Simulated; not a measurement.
# Cr2Ce2Se4O2, PBE: a self-consistent calculation at fixed positions

Program: an electronic-structure code (development build), plane waves with its own PAW datasets. The cell is a known structure type with other elements put in, then strained and with its atoms displaced. It was generated, and needn't be a real material.

## Input

Lengths are in Å, energies in eV and positions fractional. Keys for the starting density, mixing and convergence are left out.

```yaml
crystal:
  lattice:
    - [0.004945, -0.010102, 3.847911]
    - [0.002931, -8.157147, 0.021705]
    - [5.94723, 8.6e-05, 1.931646]
  atoms:
    - { symbol: Cr, position: [0.491728, 0.510471, 0.009126] }
    - { symbol: Cr, position: [0.00337, 0.96947, 0.996822] }
    - { symbol: Ce, position: [0.293606, 0.79127, 0.452657] }
    - { symbol: Ce, position: [0.751593, 0.231382, 0.566349] }
    - { symbol: Se, position: [0.49257, 0.816827, 0.921027] }
    - { symbol: Se, position: [0.479686, 0.202699, 0.105886] }
    - { symbol: O, position: [0.793192, 0.916723, 0.349078] }
    - { symbol: O, position: [0.130578, 0.052997, 0.69715] }
    - { symbol: Se, position: [0.894868, 0.538578, 0.281042] }
    - { symbol: Se, position: [0.148772, 0.493429, 0.736491] }
kpoints:
  mp_grid: { grid: [5, 3, 3], shift: [0.0, 0.5, 0.0] }
magnetization:
  spin_polarized: false
scf:
  occupations: { method: fermi_dirac }
  lower_state_search: "off"
hamiltonian:
  pseudopotentials: { kind: paw }
  xc: pbe
basis:
  ecutwfc: 420
```

## Result

- Free energy: -42927.0645 eV per cell, -4292.7064 eV per atom (its zero depends on the PAW datasets)
- Energy extrapolated to zero smearing: -42926.7131 eV per cell
- Valence electrons: 128
- k-points at the start of the run: 23
- Spin: not polarised

Electrons near each atom are the smooth valence density's integral over a sphere (radii in Å: Cr 1.40, Ce 1.40, Se 1.40, O 0.95). The spheres may overlap, only waves up to 11 Å⁻¹ are summed, and the values aren't ionic charges.

| Atom | Electrons |
|---|---|
| Cr 1 | 13.41 |
| Cr 2 | 13.74 |
| Ce 3 | 9.45 |
| Ce 4 | 9.24 |
| Se 5 | 15.32 |
| Se 6 | 15.02 |
| O 7 | 5.68 |
| O 8 | 5.64 |
| Se 9 | 15.17 |
| Se 10 | 15.17 |

Long-wave Fourier components of the smooth valence density, as its integral over the cell times exp(-iG·r), in electrons:

| h k l | d, Å | Re | Im |
|---|---|---|---|
| 0 1 0 | 8.157 | -5.07 | 6.44 |
| 0 0 1 | 5.945 | 22.7 | -0.55 |
| 0 1 -1 | 4.805 | 5.18 | 0.62 |
| 0 1 1 | 4.803 | 3.49 | 3.21 |
| 0 2 0 | 4.079 | 20.1 | 3.24 |
| 1 0 1 | 3.664 | -3.49 | -1.78 |
| 1 0 0 | 3.658 | -4.24 | -3.90 |
| 0 2 -1 | 3.364 | 15.6 | -1.20 |
| 0 2 1 | 3.362 | 1.18 | 7.27 |
| 1 1 1 | 3.348 | 10.6 | 8.75 |
| 1 1 0 | 3.344 | 3.61 | 3.75 |
| 1 -1 1 | 3.336 | -3.76 | -2.22 |
| 1 -1 0 | 3.331 | -4.34 | 0.35 |
| 0 0 2 | 2.972 | 8.20 | 0.87 |

This state isn't known to be the ground state.
